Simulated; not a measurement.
# Fe2YCu3O7, PBE +U: a self-consistent calculation at fixed positions

Program: an electronic-structure code (development build), plane waves with its own PAW datasets. The cell is a known structure type with other elements put in, at an estimated volume. It was generated, and needn't be a real material.

## Input

Lengths are in Å, energies in eV and positions fractional. Keys for the starting density, mixing and convergence are left out.

```yaml
crystal:
  lattice:
    - [3.49531712, 0.0, 0.0]
    - [0.0, 3.5543263, 0.0]
    - [0.0, 0.0, 10.6816407]
  atoms:
    - { symbol: Fe, position: [0.5, 0.5, 0.1841], spin: 4.0 }
    - { symbol: Fe, position: [0.5, 0.5, 0.8159], spin: -4.0 }
    - { symbol: "Y", position: [0.5, 0.5, 0.5] }
    - { symbol: Cu, position: [0.0, 0.0, 0.0], spin: 1.0 }
    - { symbol: Cu, position: [0.0, 0.0, 0.3549], spin: -1.0 }
    - { symbol: Cu, position: [0.0, 0.0, 0.6451], spin: 1.0 }
    - { symbol: O, position: [0.0, 0.0, 0.1581] }
    - { symbol: O, position: [0.0, 0.0, 0.8419] }
    - { symbol: O, position: [0.5, 0.0, 0.3779] }
    - { symbol: O, position: [0.5, 0.0, 0.6221] }
    - { symbol: O, position: [0.0, 0.5, 0.3777] }
    - { symbol: O, position: [0.0, 0.5, 0.6223] }
    - { symbol: O, position: [0.0, 0.5, 0.0] }
kpoints:
  mp_grid: { grid: [5, 5, 2], shift: [0.0, 0.5, 0.5] }
magnetization:
  spin_polarized: true
scf:
  occupations: { method: fermi_dirac }
hamiltonian:
  pseudopotentials: { kind: paw }
  xc: pbe
  hubbard:
    projectors: all-electron-ortho-atomic
    sites: [{ species: Fe, l: d, u_eff: 6.53 }]
basis:
  ecutwfc: 420
```

## Result

- Free energy: -36645.4802 eV per cell, -2818.8831 eV per atom (its zero depends on the PAW datasets)
- Energy extrapolated to zero smearing: -36645.4357 eV per cell
- Valence electrons: 142
- k-points at the start of the run: 9
- Spin: collinear
- Total spin moment of the cell: about 0.0 μB

Electrons near each atom are the smooth valence density's integral over a sphere (radii in Å: Fe 1.40, Y 1.40, Cu 1.40, O 0.95). The spheres may overlap, only waves up to 11 Å⁻¹ are summed, and the values aren't ionic charges. The spin moments are the program's own, from other spheres that don't overlap.

| Atom | Electrons | Spin moment, μB |
|---|---|---|
| Fe 1 | 14.56 | 3.72 |
| Fe 2 | 14.56 | -3.72 |
| Y 3 | 9.62 | 0.00 |
| Cu 4 | 20.97 | 0.00 |
| Cu 5 | 20.67 | 0.00 |
| Cu 6 | 20.67 | 0.00 |
| O 7 | 5.72 | 0.02 |
| O 8 | 5.72 | -0.02 |
| O 9 | 5.90 | 0.00 |
| O 10 | 5.90 | 0.00 |
| O 11 | 5.90 | 0.01 |
| O 12 | 5.90 | -0.01 |
| O 13 | 5.74 | 0.00 |

Long-wave Fourier components of the smooth valence density, as its integral over the cell times exp(-iG·r), in electrons:

| h k l | d, Å | Re | Im |
|---|---|---|---|
| 0 0 1 | 10.682 | -6.61 | 0.00 |
| 0 0 2 | 5.341 | -0.02 | 0.00 |
| 0 0 3 | 3.561 | 22.7 | 0.00 |
| 0 1 0 | 3.554 | 20.6 | 0.00 |
| 1 0 0 | 3.495 | 30.1 | 0.00 |
| 0 1 1 | 3.373 | -6.50 | 0.00 |
| 0 1 -1 | 3.373 | -6.50 | 0.00 |
| 1 0 1 | 3.322 | 2.98 | 0.00 |
| 1 0 -1 | 3.322 | 2.98 | 0.00 |
| 0 1 2 | 2.959 | 8.82 | 0.00 |
| 0 1 -2 | 2.959 | 8.82 | 0.00 |
| 1 0 2 | 2.925 | 17.7 | 0.00 |
| 1 0 -2 | 2.925 | 17.7 | 0.00 |
| 0 0 4 | 2.670 | -25.4 | 0.00 |

This state isn't known to be the ground state.
